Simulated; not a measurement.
# S8Sc4Cd2, PBE: a self-consistent calculation at fixed positions

Program: an electronic-structure code (development build), plane waves with its own PAW datasets. The cell is a known structure type with other elements put in, then strained and with its atoms displaced. It was generated, and needn't be a real material.

## Input

Lengths are in Å, energies in eV and positions fractional. Keys for the starting density, mixing and convergence are left out.

```yaml
crystal:
  lattice:
    - [-0.01713, 5.748917, 5.759054]
    - [5.597674, 0.084269, 5.657655]
    - [5.59107, 5.640913, 0.090874]
  atoms:
    - { symbol: S, position: [0.278416, 0.236706, 0.273608] }
    - { symbol: S, position: [0.239818, 0.721624, 0.74789] }
    - { symbol: S, position: [0.295376, 0.244333, 0.728963] }
    - { symbol: S, position: [0.737101, 0.282404, 0.713866] }
    - { symbol: S, position: [0.704525, 0.262187, 0.26532] }
    - { symbol: S, position: [0.766815, 0.697147, 0.730006] }
    - { symbol: S, position: [0.258159, 0.746904, 0.258193] }
    - { symbol: S, position: [0.765465, 0.703248, 0.295331] }
    - { symbol: Sc, position: [0.522917, 0.479644, 0.496932] }
    - { symbol: Sc, position: [0.02635, 0.490508, 0.511191] }
    - { symbol: Sc, position: [0.495485, 0.535085, 0.976108] }
    - { symbol: Sc, position: [0.470938, 0.005124, 0.530692] }
    - { symbol: Cd, position: [0.146404, 0.15153, 0.122657] }
    - { symbol: Cd, position: [0.872644, 0.859291, 0.912908] }
kpoints:
  mp_grid: { grid: [3, 3, 3], shift: [0.0, 0.0, 0.5] }
magnetization:
  spin_polarized: false
scf:
  occupations: { method: fermi_dirac }
  lower_state_search: "off"
hamiltonian:
  pseudopotentials: { kind: paw }
  xc: pbe
basis:
  ecutwfc: 420
```

## Result

- Free energy: -32288.0293 eV per cell, -2306.2878 eV per atom (its zero depends on the PAW datasets)
- Energy extrapolated to zero smearing: -32288.0290 eV per cell
- Valence electrons: 132
- k-points at the start of the run: 14
- Spin: not polarised

Electrons near each atom are the smooth valence density's integral over a sphere (radii in Å: S 1.32, Sc 1.40, Cd 1.40). The spheres may overlap, only waves up to 11 Å⁻¹ are summed, and the values aren't ionic charges.

| Atom | Electrons |
|---|---|
| S 1 | 5.35 |
| S 2 | 5.30 |
| S 3 | 5.39 |
| S 4 | 5.30 |
| S 5 | 5.27 |
| S 6 | 5.37 |
| S 7 | 5.27 |
| S 8 | 5.32 |
| Sc 9 | 9.49 |
| Sc 10 | 9.37 |
| Sc 11 | 9.28 |
| Sc 12 | 9.34 |
| Cd 13 | 18.64 |
| Cd 14 | 18.65 |

Long-wave Fourier components of the smooth valence density, as the integral over the cell of the density times exp(-iG·r), in electrons:

| h k l | d, Å | Re | Im |
|---|---|---|---|
| 1 0 0 | 6.598 | 1.78 | -3.47 |
| 1 1 1 | 6.571 | -7.22 | 3.25 |
| 0 1 0 | 6.443 | -1.47 | -1.17 |
| 0 0 1 | 6.433 | 4.20 | 0.45 |
| 1 1 0 | 5.660 | -6.92 | -0.48 |
| 1 0 1 | 5.650 | 2.12 | -1.79 |
| 0 1 1 | 5.603 | 0.59 | 2.77 |
| 2 1 1 | 4.069 | -30.8 | 7.73 |
| 1 -1 0 | 3.987 | 30.4 | -8.12 |
| 1 0 -1 | 3.986 | 30.5 | 2.43 |
| 1 2 1 | 3.978 | -29.8 | 9.50 |
| 1 1 2 | 3.970 | -29.7 | 11.5 |
| 0 1 -1 | 3.933 | 31.1 | 7.71 |
| 2 1 0 | 3.445 | -36.4 | 9.46 |

This state isn't known to be the ground state.
